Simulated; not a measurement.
# Sm2S4Rb2, PBE: a self-consistent calculation at fixed positions

Program: an electronic-structure code (development build), plane waves with its own PAW datasets. The cell is a known structure type with other elements put in, at an estimated volume. It was generated, and needn't be a real material.

## Input

Lengths are in Å, energies in eV and positions fractional. Keys for the starting density, mixing and convergence are left out.

```yaml
crystal:
  lattice:
    - [2.08892491, 3.61812451, 0.0]
    - [-2.08892491, 3.61812451, 0.0]
    - [-4.17784983, 2.41207569, 15.2038909]
  atoms:
    - { symbol: Sm, position: [0.5, 0.0, 0.25], spin: 5.0 }
    - { symbol: Sm, position: [0.5, 0.0, 0.75], spin: -5.0 }
    - { symbol: S, position: [0.2327, 0.5346, 0.34905], spin: 0.0 }
    - { symbol: S, position: [0.2327, 0.5346, 0.84905], spin: 0.0 }
    - { symbol: S, position: [0.7673, 0.4654, 0.15095], spin: 0.0 }
    - { symbol: S, position: [0.7673, 0.4654, 0.65095], spin: 0.0 }
    - { symbol: Rb, position: [0.0, 0.0, 0.0], spin: 0.0 }
    - { symbol: Rb, position: [0.0, 0.0, 0.5], spin: 0.0 }
kpoints:
  mp_grid: { grid: [5, 5, 2], shift: [0.0, 0.5, 0.5] }
magnetization:
  spin_polarized: true
scf:
  occupations: { method: fermi_dirac, width: 0.0273 }
hamiltonian:
  pseudopotentials: { kind: paw }
  xc: pbe
basis:
  ecutwfc: 420
```

## Result

- Free energy: -26645.4030 eV per cell, -3330.6754 eV per atom (its zero depends on the PAW datasets)
- Energy extrapolated to zero smearing: -26645.3956 eV per cell
- Valence electrons: 74
- k-points at the start of the run: 15
- Spin: collinear
- Total spin moment of the cell: about 0.0 μB

Electrons near each atom are the smooth valence density's integral over a sphere (radii in Å: Sm 1.40, S 1.32, Rb 1.40). The spheres may overlap, only waves up to 11 Å⁻¹ are summed, and the values aren't ionic charges. The spin moments are the program's own, from other spheres that don't overlap.

| Atom | Electrons | Spin moment, μB |
|---|---|---|
| Sm 1 | 13.63 | 5.23 |
| Sm 2 | 13.63 | -5.23 |
| S 3 | 5.34 | -0.14 |
| S 4 | 5.34 | 0.14 |
| S 5 | 5.34 | -0.14 |
| S 6 | 5.34 | 0.14 |
| Rb 7 | 7.48 | 0.00 |
| Rb 8 | 7.48 | 0.00 |

Long-wave Fourier components of the smooth valence density, as its integral over the cell times exp(-iG·r), in electrons:

| h k l | d, Å | Re | Im |
|---|---|---|---|
| 0 0 2 | 7.602 | -19.8 | 0.00 |
| 0 0 4 | 3.801 | 19.8 | 0.00 |
| 0 1 2 | 3.573 | -8.31 | 0.00 |
| 1 0 0 | 3.573 | -8.30 | 0.00 |
| 1 1 0 | 3.573 | -8.30 | 0.00 |
| 0 1 0 | 3.449 | 16.3 | 0.00 |
| 1 0 -2 | 3.449 | 16.3 | 0.00 |
| 1 1 2 | 3.449 | 16.3 | 0.00 |
| 0 1 4 | 3.055 | 36.3 | 0.00 |
| 1 0 2 | 3.055 | 36.3 | 0.00 |
| 1 1 -2 | 3.055 | 36.3 | 0.00 |
| 0 1 -2 | 2.835 | -3.71 | 0.00 |
| 1 0 -4 | 2.835 | -3.71 | 0.00 |
| 1 1 4 | 2.835 | -3.71 | 0.00 |

This state isn't known to be the ground state. An open f shell has many self-consistent states, and a run often ends in a higher one.
